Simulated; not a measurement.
# TiSe2, a composed functional: a self-consistent calculation at fixed positions

Program: an electronic-structure code (development build), plane waves with its own PAW datasets. The cell is a known structure type with other elements put in, at an estimated volume. It was generated, and needn't be a real material.

## Input

Lengths are in Å, energies in eV and positions fractional. Keys for the starting density, mixing and convergence are left out.

```yaml
crystal:
  lattice:
    - [3.525605, 0.0, 0.0]
    - [-1.762802, 3.053265, 0.0]
    - [0.0, 0.0, 6.065496]
  atoms:
    - { symbol: Ti, position: [0.0, 0.0, 0.0] }
    - { symbol: Se, position: [0.6667, 0.3333, 0.2628] }
    - { symbol: Se, position: [0.3333, 0.6667, 0.7372] }
kpoints:
  mp_grid: { grid: [6, 6, 3], shift: [0.0, 0.0, 0.0] }
magnetization:
  spin_polarized: false
scf:
  occupations: { method: fermi_dirac }
  lower_state_search: "off"
hamiltonian:
  pseudopotentials: { kind: paw }
  xc: { exchange: r2scan, correlation: pbe }
basis:
  ecutwfc: 500
```

## Result

- Free energy: -13463.4237 eV per cell, -4487.8079 eV per atom (its zero depends on the PAW datasets)
- Energy extrapolated to zero smearing: -13463.4095 eV per cell
- Valence electrons: 44
- k-points at the start of the run: 34
- Spin: not polarised

Electrons near each atom are the smooth valence density's integral over a sphere (radii in Å: Ti 1.40, Se 1.40). The spheres may overlap, only waves up to 11 Å⁻¹ are summed, and the values aren't ionic charges.

| Atom | Electrons |
|---|---|
| Ti 1 | 10.84 |
| Se 2 | 15.11 |
| Se 3 | 15.11 |

Long-wave Fourier components of the smooth valence density, as its integral over the cell times exp(-iG·r), in electrons:

| h k l | d, Å | Re | Im |
|---|---|---|---|
| 0 0 1 | 6.066 | 7.94 | 0.00 |
| 0 1 0 | 3.053 | -3.74 | 0.00 |
| 1 0 0 | 3.053 | -3.74 | 0.00 |
| 1 -1 0 | 3.053 | -3.75 | 0.00 |
| 0 0 2 | 3.033 | -14.4 | 0.00 |
| 0 1 1 | 2.727 | -10.2 | 0.00 |
| 0 1 -1 | 2.727 | 25.0 | 0.00 |
| 1 0 1 | 2.727 | 25.0 | 0.00 |
| 1 0 -1 | 2.727 | -10.2 | 0.00 |
| 1 -1 1 | 2.727 | -10.2 | 0.00 |
| 1 -1 -1 | 2.727 | 25.0 | 0.00 |
| 1 0 2 | 2.152 | 11.2 | 0.00 |
| 1 0 -2 | 2.152 | 15.7 | 0.00 |
| 0 1 2 | 2.152 | 15.7 | 0.00 |

This state isn't known to be the ground state.
